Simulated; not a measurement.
# F6FeNb, PBEsol with spin-orbit coupling: a self-consistent calculation at fixed positions

Program: an electronic-structure code (development build), plane waves with its own PAW datasets. The cell is strained, with displaced atoms. It was generated, and needn't be a real material.

## Input

Lengths are in Å, energies in eV and positions fractional. Keys for the starting density, mixing and convergence are left out.

```yaml
crystal:
  lattice:
    - [2.725061, 4.708146, -0.002348]
    - [-2.723717, 4.707371, 0.009085]
    - [-0.010442, -3.135106, 4.755941]
  atoms:
    - { symbol: F, position: [0.349172, 0.1693, 0.264917] }
    - { symbol: F, position: [0.722598, 0.350407, 0.252416] }
    - { symbol: F, position: [0.170435, 0.742486, 0.265874] }
    - { symbol: F, position: [0.641555, 0.830069, 0.735061] }
    - { symbol: F, position: [0.276004, 0.634458, 0.732678] }
    - { symbol: F, position: [0.830915, 0.25223, 0.734049] }
    - { symbol: Fe, position: [0.002263, 0.002772, 0.00693], spin: 4, spin_axis: [-0.99362, -0.09223, -0.06484] }
    - { symbol: Nb, position: [0.49472, 0.492309, 0.490831], spin: 1, spin_axis: [-0.99362, -0.09223, -0.06484] }
kpoints:
  mp_grid: { grid: [4, 4, 4], shift: [0.5, 0.5, 0.0] }
magnetization:
  noncollinear: true
  spin_orbit: true
scf:
  occupations: { method: fermi_dirac }
hamiltonian:
  pseudopotentials: { kind: paw_fr }
  xc: pbesol
basis:
  ecutwfc: 420
```

## Result

- Free energy: -13751.6976 eV per cell, -1718.9622 eV per atom (its zero depends on the PAW datasets)
- Energy extrapolated to zero smearing: -13751.6052 eV per cell
- Valence electrons: 71
- k-points at the start of the run: 64
- Spin: spinor wavefunctions
- Total spin moment of the cell: about (-0.6, 0.1, -2.9) μB

Electrons near each atom are the smooth valence density's integral over a sphere (radii in Å: F 0.96, Fe 1.40, Nb 1.40). The spheres may overlap, only waves up to 11 Å⁻¹ are summed, and the values aren't ionic charges. The spin moments are the program's own, under a smooth weight round each atom that overlaps its neighbours', so an atom can show some of a neighbour's spin and they needn't add up to the total.

| Atom | Electrons | Spin moment (x, y, z), μB |
|---|---|---|
| F 1 | 6.75 | -0.01, 0.00, -0.06 |
| F 2 | 6.75 | -0.01, 0.00, -0.06 |
| F 3 | 6.74 | -0.01, 0.00, -0.06 |
| F 4 | 6.72 | -0.01, 0.00, -0.04 |
| F 5 | 6.75 | -0.01, 0.00, -0.02 |
| F 6 | 6.72 | -0.01, 0.00, -0.06 |
| Fe 7 | 15.16 | -0.69, 0.09, -3.18 |
| Nb 8 | 12.28 | 0.09, -0.01, 0.43 |

Long-wave Fourier components of the smooth valence density, as its integral over the cell times exp(-iG·r), in electrons:

| h k l | d, Å | Re | Im |
|---|---|---|---|
| 0 0 1 | 4.758 | 0.87 | -1.11 |
| 0 1 0 | 4.483 | 2.05 | -1.03 |
| 1 0 0 | 4.475 | 0.56 | -0.72 |
| 1 1 -1 | 4.469 | 1.53 | -0.13 |
| 1 0 -1 | 3.940 | 29.6 | 0.95 |
| 1 1 0 | 3.932 | 30.0 | 0.57 |
| 0 1 -1 | 3.926 | 28.9 | 0.07 |
| 0 1 1 | 2.852 | 10.3 | -0.58 |
| 1 1 -2 | 2.842 | 10.2 | 1.05 |
| 1 0 1 | 2.842 | 10.2 | 0.28 |
| 1 -1 0 | 2.724 | 4.87 | 0.56 |
| 2 1 -1 | 2.720 | 3.29 | -0.22 |
| 1 2 -1 | 2.719 | 3.74 | 0.07 |
| 1 0 -2 | 2.446 | 5.63 | 1.07 |

This state isn't known to be the ground state.
